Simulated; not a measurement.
# ReTiO3, LDA: a self-consistent calculation at fixed positions

Program: an electronic-structure code (development build), plane waves with its own PAW datasets. The cell is a known structure type with other elements put in, at an estimated volume. It was generated, and needn't be a real material.

## Input

Lengths are in Å, energies in eV and positions fractional. Keys for the starting density, mixing and convergence are left out.

```yaml
crystal:
  lattice:
    - [3.67847577, 0.0, 0.0]
    - [0.0, 3.67847577, 0.0]
    - [0.0, 0.0, 3.67847577]
  atoms:
    - { symbol: Re, position: [0.0, 0.0, 0.0], spin: 2, spin_axis: [0.44721, 0.0, 0.89443] }
    - { symbol: Ti, position: [0.5, 0.5, 0.5], spin: 1, spin_axis: [0.44721, 0.0, -0.89443] }
    - { symbol: O, position: [0.0, 0.5, 0.5] }
    - { symbol: O, position: [0.5, 0.0, 0.5] }
    - { symbol: O, position: [0.5, 0.5, 0.0] }
kpoints:
  mp_grid: { grid: [5, 5, 5], shift: [0.5, 0.5, 0.5] }
magnetization:
  noncollinear: true
  spin_orbit: false
scf:
  occupations: { method: methfessel_paxton, width: 0.0154 }
hamiltonian:
  pseudopotentials: { kind: paw }
  xc: lda
basis:
  ecutwfc: 420
```

## Result

- Free energy: -14720.1163 eV per cell, -2944.0233 eV per atom (its zero depends on the PAW datasets)
- Energy extrapolated to zero smearing: -14720.1163 eV per cell
- Valence electrons: 45
- k-points at the start of the run: 10
- Spin: spinor wavefunctions
- Total spin moment of the cell: about (0.6, 0.0, 1.2) μB

Electrons near each atom are the smooth valence density's integral over a sphere (radii in Å: Re 1.40, Ti 1.40, O 0.95). The spheres may overlap, only waves up to 11 Å⁻¹ are summed, and the values aren't ionic charges. The spin moments are the program's own, under a smooth weight round each atom that overlaps its neighbours', so an atom can show some of a neighbour's spin and they needn't add up to the total.

| Atom | Electrons | Spin moment (x, y, z), μB |
|---|---|---|
| Re 1 | 13.10 | 0.41, 0.00, 0.83 |
| Ti 2 | 13.48 | -0.01, 0.00, -0.03 |
| O 3 | 5.76 | 0.03, 0.00, 0.06 |
| O 4 | 5.76 | 0.03, 0.00, 0.06 |
| O 5 | 5.76 | 0.03, 0.00, 0.06 |

Long-wave Fourier components of the smooth valence density, as its integral over the cell times exp(-iG·r), in electrons:

| h k l | d, Å | Re | Im |
|---|---|---|---|
| 0 0 1 | 3.679 | -3.46 | 0.00 |
| 0 1 0 | 3.679 | -3.46 | 0.00 |
| 1 0 0 | 3.679 | -3.46 | 0.00 |
| 0 1 1 | 2.601 | 9.37 | 0.00 |
| 0 1 -1 | 2.601 | 9.37 | 0.00 |
| 1 0 1 | 2.601 | 9.37 | 0.00 |
| 1 0 -1 | 2.601 | 9.37 | 0.00 |
| 1 1 0 | 2.601 | 9.37 | 0.00 |
| 1 -1 0 | 2.601 | 9.37 | 0.00 |
| 1 1 1 | 2.124 | 9.73 | 0.00 |
| 1 1 -1 | 2.124 | 9.73 | 0.00 |
| 1 -1 1 | 2.124 | 9.73 | 0.00 |
| 1 -1 -1 | 2.124 | 9.73 | 0.00 |
| 0 0 2 | 1.839 | 16.3 | 0.00 |

A later search on this cell and these settings reached a state 3.0 meV per atom lower, so the state above isn't the ground state.
